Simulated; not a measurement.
# Lu4Si4Mn4, PBE: a self-consistent calculation at fixed positions

Program: an electronic-structure code (development build), plane waves with its own PAW datasets. The cell is strained, with displaced atoms. It was generated, and needn't be a real material.

## Input

Lengths are in Å, energies in eV and positions fractional. Keys for the starting density, mixing and convergence are left out.

```yaml
crystal:
  lattice:
    - [7.025565, 0.000818, 0.060976]
    - [0.000475, 4.024982, -0.048794]
    - [0.070087, -0.096541, 7.909972]
  atoms:
    - { symbol: Lu, position: [0.020866, 0.262392, 0.678984] }
    - { symbol: Lu, position: [0.475082, 0.763715, 0.181691] }
    - { symbol: Lu, position: [0.530547, 0.255688, 0.812542] }
    - { symbol: Lu, position: [0.970824, 0.732881, 0.323265] }
    - { symbol: Si, position: [0.258947, 0.277442, 0.382805] }
    - { symbol: Si, position: [0.235455, 0.76199, 0.878003] }
    - { symbol: Si, position: [0.781875, 0.265737, 0.113015] }
    - { symbol: Si, position: [0.725693, 0.770803, 0.627496] }
    - { symbol: Mn, position: [0.127886, 0.246421, 0.047476] }
    - { symbol: Mn, position: [0.378952, 0.759877, 0.555274] }
    - { symbol: Mn, position: [0.640376, 0.24925, 0.441314] }
    - { symbol: Mn, position: [0.857563, 0.755637, 0.949138] }
kpoints:
  mp_grid: { grid: [3, 5, 3], shift: [0.5, 0.5, 0.0] }
magnetization:
  spin_polarized: false
scf:
  occupations: { method: fermi_dirac }
  lower_state_search: "off"
hamiltonian:
  pseudopotentials: { kind: paw }
  xc: pbe
basis:
  ecutwfc: 420
```

## Result

- Free energy: -77072.1522 eV per cell, -6422.6793 eV per atom (its zero depends on the PAW datasets)
- Energy extrapolated to zero smearing: -77071.8517 eV per cell
- Valence electrons: 176
- k-points at the start of the run: 23
- Spin: not polarised

Electrons near each atom are the smooth valence density's integral over a sphere (radii in Å: Lu 1.40, Si 1.40, Mn 1.40). The spheres may overlap, only waves up to 11 Å⁻¹ are summed, and the values aren't ionic charges.

| Atom | Electrons |
|---|---|
| Lu 1 | 22.88 |
| Lu 2 | 22.85 |
| Lu 3 | 22.92 |
| Lu 4 | 22.90 |
| Si 5 | 3.40 |
| Si 6 | 3.40 |
| Si 7 | 3.51 |
| Si 8 | 3.49 |
| Mn 9 | 14.43 |
| Mn 10 | 14.41 |
| Mn 11 | 14.37 |
| Mn 12 | 14.46 |

Long-wave Fourier components of the smooth valence density, as the integral over the cell of the density times exp(-iG·r), in electrons:

| h k l | d, Å | Re | Im |
|---|---|---|---|
| 0 0 1 | 7.907 | -1.19 | 0.79 |
| 1 0 0 | 7.025 | -0.17 | 3.91 |
| 1 0 1 | 5.298 | -1.60 | -1.02 |
| 1 0 -1 | 5.207 | -1.22 | 0.23 |
| 0 1 0 | 4.024 | -1.30 | -0.14 |
| 0 0 2 | 3.954 | -12.8 | 0.21 |
| 0 1 -1 | 3.622 | -46.9 | 1.01 |
| 0 1 1 | 3.552 | 50.4 | -0.50 |
| 2 0 0 | 3.512 | 59.8 | 0.58 |
| 1 1 0 | 3.493 | -4.32 | -3.05 |
| 1 -1 0 | 3.491 | -4.70 | 1.75 |
| 1 0 2 | 3.472 | -20.9 | 1.05 |
| 1 0 -2 | 3.420 | 26.6 | -1.73 |
| 2 0 1 | 3.231 | 5.38 | -0.65 |

This state isn't known to be the ground state. Spin polarisation was switched off, and a magnetic state may lie much lower.
